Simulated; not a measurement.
# Sr2Au4O8, a composed functional: a self-consistent calculation at fixed positions

Program: an electronic-structure code (development build), plane waves with its own PAW datasets. The cell is a known structure type with other elements put in, at an estimated volume. It was generated, and needn't be a real material.

## Input

Lengths are in Å, energies in eV and positions fractional. Keys for the starting density, mixing and convergence are left out.

```yaml
crystal:
  lattice:
    - [0.0, 6.376415, 0.0]
    - [6.376415, 0.0, 0.0]
    - [3.188208, 3.188208, -5.083023]
  atoms:
    - { symbol: Sr, position: [0.375, 0.125, 0.75] }
    - { symbol: Sr, position: [0.625, 0.875, 0.25] }
    - { symbol: Au, position: [0.5, 0.5, 0.0] }
    - { symbol: Au, position: [0.0, 0.5, 0.5] }
    - { symbol: Au, position: [0.0, 0.5, 0.0] }
    - { symbol: Au, position: [0.0, 0.0, 0.5] }
    - { symbol: O, position: [0.3447, 0.4758, 0.3436] }
    - { symbol: O, position: [0.9758, 0.3117, 0.8436] }
    - { symbol: O, position: [0.8117, 0.1806, 0.3436] }
    - { symbol: O, position: [0.6806, 0.8447, 0.8436] }
    - { symbol: O, position: [0.6553, 0.5242, 0.6564] }
    - { symbol: O, position: [0.0242, 0.6883, 0.1564] }
    - { symbol: O, position: [0.1883, 0.8194, 0.6564] }
    - { symbol: O, position: [0.3194, 0.1553, 0.1564] }
kpoints:
  mp_grid: { grid: [4, 4, 4], shift: [0.0, 0.0, 0.5] }
magnetization:
  spin_polarized: false
scf:
  occupations: { method: gaussian, width: 0.0156 }
  lower_state_search: "off"
hamiltonian:
  pseudopotentials: { kind: paw }
  xc: { exchange: r2scan, correlation: pbesol }
basis:
  ecutwfc: 500
```

## Result

- Free energy: -64389.6683 eV per cell, -4599.2620 eV per atom (its zero depends on the PAW datasets)
- Energy extrapolated to zero smearing: -64389.6683 eV per cell
- Valence electrons: 144
- k-points at the start of the run: 12
- Spin: not polarised

Electrons near each atom are the smooth valence density's integral over a sphere (radii in Å: Sr 1.40, Au 1.40, O 0.95). The spheres may overlap, only waves up to 11 Å⁻¹ are summed, and the values aren't ionic charges.

| Atom | Electrons |
|---|---|
| Sr 1 | 7.97 |
| Sr 2 | 7.97 |
| Au 3 | 18.27 |
| Au 4 | 18.27 |
| Au 5 | 18.27 |
| Au 6 | 18.27 |
| O 7 | 5.72 |
| O 8 | 5.72 |
| O 9 | 5.72 |
| O 10 | 5.72 |
| O 11 | 5.72 |
| O 12 | 5.72 |
| O 13 | 5.72 |
| O 14 | 5.72 |

Long-wave Fourier components of the smooth valence density, as the integral over the cell of the density times exp(-iG·r), in electrons:

| h k l | d, Å | Re | Im |
|---|---|---|---|
| 0 1 0 | 5.402 | -25.7 | 0.00 |
| 1 0 0 | 5.402 | 25.7 | 0.00 |
| 1 0 1 | 5.402 | -25.7 | 0.00 |
| 0 1 1 | 5.402 | -25.7 | 0.00 |
| 1 -1 1 | 3.373 | 8.50 | 0.00 |
| 1 -1 -1 | 3.373 | -8.50 | 0.00 |
| 1 1 0 | 3.373 | -8.50 | 0.00 |
| 1 1 2 | 3.373 | 8.50 | 0.00 |
| 0 2 1 | 3.188 | -13.3 | 0.00 |
| 2 0 1 | 3.188 | 13.3 | 0.00 |
| 0 1 -1 | 2.992 | -18.9 | 0.00 |
| 1 0 -1 | 2.992 | -18.9 | 0.00 |
| 0 1 2 | 2.992 | -18.9 | 0.00 |
| 1 0 2 | 2.992 | 18.9 | 0.00 |

This state isn't known to be the ground state.
